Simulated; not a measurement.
# FeV3, r2SCAN: a self-consistent calculation at fixed positions

Program: an electronic-structure code (development build), plane waves with its own PAW datasets. The cell is a known structure type with other elements put in, at an estimated volume. It was generated, and needn't be a real material.

## Input

Lengths are in Å, energies in eV and positions fractional. Keys for the starting density, mixing and convergence are left out.

```yaml
crystal:
  lattice:
    - [4.598877, 0.0, 0.0]
    - [0.0, 4.598877, 0.0]
    - [0.0, 0.0, 4.598877]
  atoms:
    - { symbol: Fe, position: [0.0, 0.0, 0.0] }
    - { symbol: V, position: [0.5, 0.0, 0.5] }
    - { symbol: V, position: [0.0, 0.5, 0.5] }
    - { symbol: V, position: [0.5, 0.5, 0.0] }
kpoints:
  mp_grid: { grid: [4, 4, 4], shift: [0.5, 0.5, 0.5] }
magnetization:
  spin_polarized: false
scf:
  occupations: { method: cold, width: 0.1021 }
  lower_state_search: "off"
hamiltonian:
  pseudopotentials: { kind: paw }
  xc: r2scan
basis:
  ecutwfc: 500
```

## Result

- Free energy: -13226.7507 eV per cell, -3306.6877 eV per atom (its zero depends on the PAW datasets)
- Energy extrapolated to zero smearing: -13226.7477 eV per cell
- Valence electrons: 55
- k-points at the start of the run: 4
- Spin: not polarised

Electrons near each atom are the smooth valence density's integral over a sphere (radii in Å: Fe 1.40, V 1.40). The spheres may overlap, only waves up to 11 Å⁻¹ are summed, and the values aren't ionic charges.

| Atom | Electrons |
|---|---|
| Fe 1 | 14.92 |
| V 2 | 11.44 |
| V 3 | 11.44 |
| V 4 | 11.44 |

Long-wave Fourier components of the smooth valence density, as its integral over the cell times exp(-iG·r), in electrons:

| h k l | d, Å | Re | Im |
|---|---|---|---|
| 0 0 1 | 4.599 | 3.25 | 0.00 |
| 0 1 0 | 4.599 | 3.25 | 0.00 |
| 1 0 0 | 4.599 | 3.25 | 0.00 |
| 0 1 1 | 3.252 | 3.28 | 0.00 |
| 0 1 -1 | 3.252 | 3.28 | 0.00 |
| 1 0 1 | 3.252 | 3.28 | 0.00 |
| 1 0 -1 | 3.252 | 3.28 | 0.00 |
| 1 1 0 | 3.252 | 3.28 | 0.00 |
| 1 -1 0 | 3.252 | 3.28 | 0.00 |
| 1 1 1 | 2.655 | 32.8 | 0.00 |
| 1 1 -1 | 2.655 | 32.8 | 0.00 |
| 1 -1 1 | 2.655 | 32.8 | 0.00 |
| 1 -1 -1 | 2.655 | 32.8 | 0.00 |
| 0 0 2 | 2.299 | 29.1 | 0.00 |

This state isn't known to be the ground state.
